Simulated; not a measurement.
# O4Ag4K4, a composed functional: a self-consistent calculation at fixed positions

Program: an electronic-structure code (development build), plane waves with its own PAW datasets. The cell is strained, with displaced atoms. It was generated, and needn't be a real material.

## Input

Lengths are in Å, energies in eV and positions fractional. Keys for the starting density, mixing and convergence are left out.

```yaml
crystal:
  lattice:
    - [-0.064097, -0.001586, 5.594129]
    - [4.882083, -4.932788, 2.740282]
    - [4.84988, 4.836489, -2.856728]
  atoms:
    - { symbol: O, position: [0.206799, 0.226199, 0.189653] }
    - { symbol: O, position: [0.566428, 0.212125, 0.823011] }
    - { symbol: O, position: [0.240487, 0.794132, 0.773988] }
    - { symbol: O, position: [0.92906, 0.807041, 0.205991] }
    - { symbol: Ag, position: [0.379592, 0.199598, 0.488913] }
    - { symbol: Ag, position: [0.418063, 0.498982, 0.807455] }
    - { symbol: Ag, position: [0.082256, 0.793873, 0.507051] }
    - { symbol: Ag, position: [0.058986, 0.499924, 0.194232] }
    - { symbol: K, position: [0.755575, 0.173127, 0.192078] }
    - { symbol: K, position: [0.09193, 0.183775, 0.812202] }
    - { symbol: K, position: [0.758563, 0.830284, 0.85742] }
    - { symbol: K, position: [0.46652, 0.814119, 0.142736] }
kpoints:
  mp_grid: { grid: [4, 3, 3], shift: [0.0, 0.0, 0.0] }
magnetization:
  spin_polarized: false
scf:
  occupations: { method: fermi_dirac }
  lower_state_search: "off"
hamiltonian:
  pseudopotentials: { kind: paw }
  xc: { exchange: r2scan, correlation: pbe }
basis:
  ecutwfc: 500
```

## Result

- Free energy: -38857.3332 eV per cell, -3238.1111 eV per atom (its zero depends on the PAW datasets)
- Energy extrapolated to zero smearing: -38857.3332 eV per cell
- Valence electrons: 136
- k-points at the start of the run: 19
- Spin: not polarised

Electrons near each atom are the smooth valence density's integral over a sphere (radii in Å: O 0.95, Ag 1.40, K 1.40). The spheres may overlap, only waves up to 11 Å⁻¹ are summed, and the values aren't ionic charges.

| Atom | Electrons |
|---|---|
| O 1 | 5.69 |
| O 2 | 5.62 |
| O 3 | 5.76 |
| O 4 | 5.68 |
| Ag 5 | 18.07 |
| Ag 6 | 18.25 |
| Ag 7 | 18.54 |
| Ag 8 | 18.33 |
| K 9 | 7.91 |
| K 10 | 7.88 |
| K 11 | 7.92 |
| K 12 | 7.92 |

Long-wave Fourier components of the smooth valence density, as the integral over the cell of the density times exp(-iG·r), in electrons:

| h k l | d, Å | Re | Im |
|---|---|---|---|
| 0 1 0 | 6.962 | -5.08 | -0.30 |
| 0 0 1 | 6.825 | 0.17 | -0.63 |
| 1 0 -1 | 4.899 | -9.83 | 43.1 |
| 0 1 -1 | 4.883 | -11.1 | 0.65 |
| 0 1 1 | 4.864 | -14.7 | 0.67 |
| 1 1 -1 | 4.855 | 0.57 | -44.3 |
| 1 0 0 | 4.851 | 4.70 | -30.3 |
| 1 1 0 | 4.800 | -4.88 | 33.3 |
| 1 -1 -1 | 3.488 | -2.76 | 10.8 |
| 0 2 0 | 3.481 | -26.4 | 1.40 |
| 1 -1 0 | 3.474 | 4.31 | -9.54 |
| 1 0 -2 | 3.455 | -2.46 | 11.3 |
| 1 1 -2 | 3.443 | 1.72 | -6.17 |
| 1 2 -1 | 3.442 | 3.32 | -5.74 |

This state isn't known to be the ground state.
